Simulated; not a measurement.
# F10P2, r2SCAN: a self-consistent calculation at fixed positions

Program: an electronic-structure code (development build), plane waves with its own PAW datasets. The cell is a known structure type with other elements put in, then strained and with its atoms displaced. It was generated, and needn't be a real material.

## Input

Lengths are in Å, energies in eV and positions fractional. Keys for the starting density, mixing and convergence are left out.

```yaml
crystal:
  lattice:
    - [2.797208, 5.156894, 0.097255]
    - [-2.722013, 5.11348, -0.019518]
    - [0.129784, 0.049882, 6.104801]
  atoms:
    - { symbol: F, position: [0.380942, 0.317843, 0.994727] }
    - { symbol: F, position: [0.636537, 0.682067, 0.501186] }
    - { symbol: F, position: [0.339786, 0.304576, 0.5102] }
    - { symbol: F, position: [0.651284, 0.648941, 0.010195] }
    - { symbol: F, position: [0.20763, 0.17012, 0.243438] }
    - { symbol: F, position: [0.867923, 0.319853, 0.73793] }
    - { symbol: F, position: [0.657741, 0.207642, 0.278286] }
    - { symbol: F, position: [0.889471, 0.789543, 0.723629] }
    - { symbol: F, position: [0.188545, 0.634426, 0.237065] }
    - { symbol: F, position: [0.320752, 0.87388, 0.729423] }
    - { symbol: P, position: [0.359456, 0.324786, 0.210623] }
    - { symbol: P, position: [0.687105, 0.656629, 0.759385] }
kpoints:
  mp_grid: { grid: [4, 4, 3], shift: [0.0, 0.0, 0.5] }
magnetization:
  spin_polarized: false
scf:
  occupations: { method: fermi_dirac, width: 0.0146 }
  lower_state_search: "off"
hamiltonian:
  pseudopotentials: { kind: paw }
  xc: r2scan
basis:
  ecutwfc: 500
```

## Result

- Free energy: -9615.1972 eV per cell, -801.2664 eV per atom (its zero depends on the PAW datasets)
- Energy extrapolated to zero smearing: -9615.1972 eV per cell
- Valence electrons: 80
- k-points at the start of the run: 26
- Spin: not polarised

Electrons near each atom are the smooth valence density's integral over a sphere (radii in Å: F 0.96, P 1.39). The spheres may overlap, only waves up to 11 Å⁻¹ are summed, and the values aren't ionic charges.

| Atom | Electrons |
|---|---|
| F 1 | 7.09 |
| F 2 | 6.83 |
| F 3 | 6.76 |
| F 4 | 6.84 |
| F 5 | 6.83 |
| F 6 | 6.77 |
| F 7 | 6.85 |
| F 8 | 6.68 |
| F 9 | 6.90 |
| F 10 | 6.69 |
| P 11 | 12.16 |
| P 12 | 8.59 |

Long-wave Fourier components of the smooth valence density, as the integral over the cell of the density times exp(-iG·r), in electrons:

| h k l | d, Å | Re | Im |
|---|---|---|---|
| 0 0 1 | 6.100 | -2.16 | 0.40 |
| 1 1 0 | 5.134 | -9.18 | -0.60 |
| 1 0 0 | 4.889 | -11.8 | -3.20 |
| 0 1 0 | 4.829 | -10.1 | -3.16 |
| 1 1 1 | 3.958 | 16.3 | -0.32 |
| 1 0 1 | 3.901 | -13.0 | 5.02 |
| 1 1 -1 | 3.899 | -12.8 | 1.78 |
| 0 1 -1 | 3.842 | 11.2 | -3.08 |
| 1 0 -1 | 3.734 | 11.0 | -6.43 |
| 0 1 1 | 3.733 | -16.4 | 1.77 |
| 0 0 2 | 3.050 | -12.5 | -5.14 |
| 2 1 0 | 2.928 | 13.2 | 4.51 |
| 1 2 0 | 2.889 | 12.2 | -2.51 |
| 1 -1 0 | 2.757 | 11.8 | -6.54 |

This state isn't known to be the ground state.
